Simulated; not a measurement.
# SbAg3, a composed functional: a self-consistent calculation at fixed positions

Program: an electronic-structure code (development build), plane waves with its own PAW datasets. The cell is strained, with displaced atoms. It was generated, and needn't be a real material.

## Input

Lengths are in Å, energies in eV and positions fractional. Keys for the starting density, mixing and convergence are left out.

```yaml
crystal:
  lattice:
    - [4.878108, 0.062717, -0.035232]
    - [0.038818, 2.985844, -0.001525]
    - [-0.038175, -0.00267, 5.181077]
  atoms:
    - { symbol: Sb, position: [0.004529, 0.974305, 0.004704] }
    - { symbol: Ag, position: [0.50158, 0.502642, 0.174812] }
    - { symbol: Ag, position: [0.006683, 0.484775, 0.487384] }
    - { symbol: Ag, position: [0.504656, 0.034681, 0.665141] }
kpoints:
  mp_grid: { grid: [4, 6, 4], shift: [0.5, 0.5, 0.0] }
magnetization:
  spin_polarized: false
scf:
  occupations: { method: gaussian, width: 0.0949 }
  lower_state_search: "off"
hamiltonian:
  pseudopotentials: { kind: paw }
  xc: { exchange: { rpw86: 0.67, slater: 0.33 }, correlation: pbesol }
basis:
  ecutwfc: 420
```

## Result

- Free energy: -29166.2182 eV per cell, -7291.5545 eV per atom (its zero depends on the PAW datasets)
- Energy extrapolated to zero smearing: -29166.2151 eV per cell
- Valence electrons: 72
- k-points at the start of the run: 48
- Spin: not polarised

Electrons near each atom are the smooth valence density's integral over a sphere (radii in Å: Sb 1.40, Ag 1.40). The spheres may overlap, only waves up to 11 Å⁻¹ are summed, and the values aren't ionic charges.

| Atom | Electrons |
|---|---|
| Sb 1 | 13.15 |
| Ag 2 | 18.09 |
| Ag 3 | 18.09 |
| Ag 4 | 18.05 |

Long-wave Fourier components of the smooth valence density, as its integral over the cell times exp(-iG·r), in electrons:

| h k l | d, Å | Re | Im |
|---|---|---|---|
| 0 0 1 | 5.181 | -5.02 | -2.12 |
| 1 0 0 | 4.877 | -4.21 | -0.38 |
| 1 0 -1 | 3.577 | -2.91 | 1.16 |
| 1 0 1 | 3.525 | -3.47 | -0.84 |
| 0 1 0 | 2.985 | -4.09 | -2.29 |
| 0 0 2 | 2.590 | 6.84 | -17.5 |
| 0 1 -1 | 2.587 | 5.90 | -16.4 |
| 0 1 1 | 2.586 | 10.3 | 23.6 |
| 1 1 0 | 2.576 | -3.12 | 2.85 |
| 1 -1 0 | 2.517 | -3.18 | -1.89 |
| 2 0 0 | 2.438 | 38.8 | -2.12 |
| 1 1 -1 | 2.314 | 28.6 | 16.7 |
| 1 0 -2 | 2.302 | 26.9 | -18.7 |
| 1 1 1 | 2.299 | 23.7 | -16.4 |

This state isn't known to be the ground state.
